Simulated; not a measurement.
# Cu3Bi3S6, PBE: a self-consistent calculation at fixed positions

Program: an electronic-structure code (development build), plane waves with its own PAW datasets. The cell is a known structure type with other elements put in, at an estimated volume. It was generated, and needn't be a real material.

## Input

Lengths are in Å, energies in eV and positions fractional. Keys for the starting density, mixing and convergence are left out.

```yaml
crystal:
  lattice:
    - [3.963696, 0.0, 0.0]
    - [-1.981848, 3.432665, 0.0]
    - [0.0, 0.0, 18.65213]
  atoms:
    - { symbol: Cu, position: [0.0, 0.0, 0.0] }
    - { symbol: Bi, position: [0.0, 0.0, 0.5] }
    - { symbol: Cu, position: [0.33333, 0.66667, 0.672] }
    - { symbol: Cu, position: [0.66667, 0.33333, 0.328] }
    - { symbol: Bi, position: [0.33333, 0.66667, 0.163] }
    - { symbol: Bi, position: [0.66667, 0.33333, 0.837] }
    - { symbol: S, position: [0.0, 0.0, 0.253] }
    - { symbol: S, position: [0.0, 0.0, 0.747] }
    - { symbol: S, position: [0.33333, 0.66667, 0.926] }
    - { symbol: S, position: [0.66667, 0.33333, 0.074] }
    - { symbol: S, position: [0.33333, 0.66667, 0.406] }
    - { symbol: S, position: [0.66667, 0.33333, 0.594] }
kpoints:
  mp_grid: { grid: [5, 5, 1], shift: [0.0, 0.0, 0.0] }
magnetization:
  spin_polarized: false
scf:
  occupations: { method: fermi_dirac, width: 0.08 }
  lower_state_search: "off"
hamiltonian:
  pseudopotentials: { kind: paw }
  xc: pbe
basis:
  ecutwfc: 420
```

## Result

- Free energy: -62479.1146 eV per cell, -5206.5929 eV per atom (its zero depends on the PAW datasets)
- Energy extrapolated to zero smearing: -62479.1082 eV per cell
- Valence electrons: 138
- k-points at the start of the run: 5
- Spin: not polarised

Electrons near each atom are the smooth valence density's integral over a sphere (radii in Å: Cu 1.40, Bi 1.40, S 1.32). The spheres may overlap, only waves up to 11 Å⁻¹ are summed, and the values aren't ionic charges.

| Atom | Electrons |
|---|---|
| Cu 1 | 18.16 |
| Bi 2 | 12.60 |
| Cu 3 | 18.10 |
| Cu 4 | 18.10 |
| Bi 5 | 12.66 |
| Bi 6 | 12.66 |
| S 7 | 5.25 |
| S 8 | 5.25 |
| S 9 | 5.26 |
| S 10 | 5.26 |
| S 11 | 5.21 |
| S 12 | 5.21 |

Long-wave Fourier components of the smooth valence density, as the integral over the cell of the density times exp(-iG·r), in electrons:

| h k l | d, Å | Re | Im |
|---|---|---|---|
| 0 0 1 | 18.652 | 2.20 | 0.00 |
| 0 0 2 | 9.326 | -1.22 | 0.00 |
| 0 0 3 | 6.217 | 19.8 | 0.00 |
| 0 0 4 | 4.663 | 2.32 | 0.00 |
| 0 0 5 | 3.730 | -4.83 | 0.00 |
| 1 0 1 | 3.376 | 18.6 | 0.00 |
| 1 0 -1 | 3.376 | -0.96 | 0.00 |
| 1 -1 1 | 3.376 | -0.96 | 0.00 |
| 1 -1 -1 | 3.376 | 18.6 | 0.00 |
| 0 1 1 | 3.376 | -0.96 | 0.00 |
| 0 1 -1 | 3.376 | 18.6 | 0.00 |
| 1 0 2 | 3.221 | 1.15 | 0.00 |
| 1 0 -2 | 3.221 | 52.6 | 0.00 |
| 1 -1 2 | 3.221 | 52.6 | 0.00 |

This state isn't known to be the ground state.
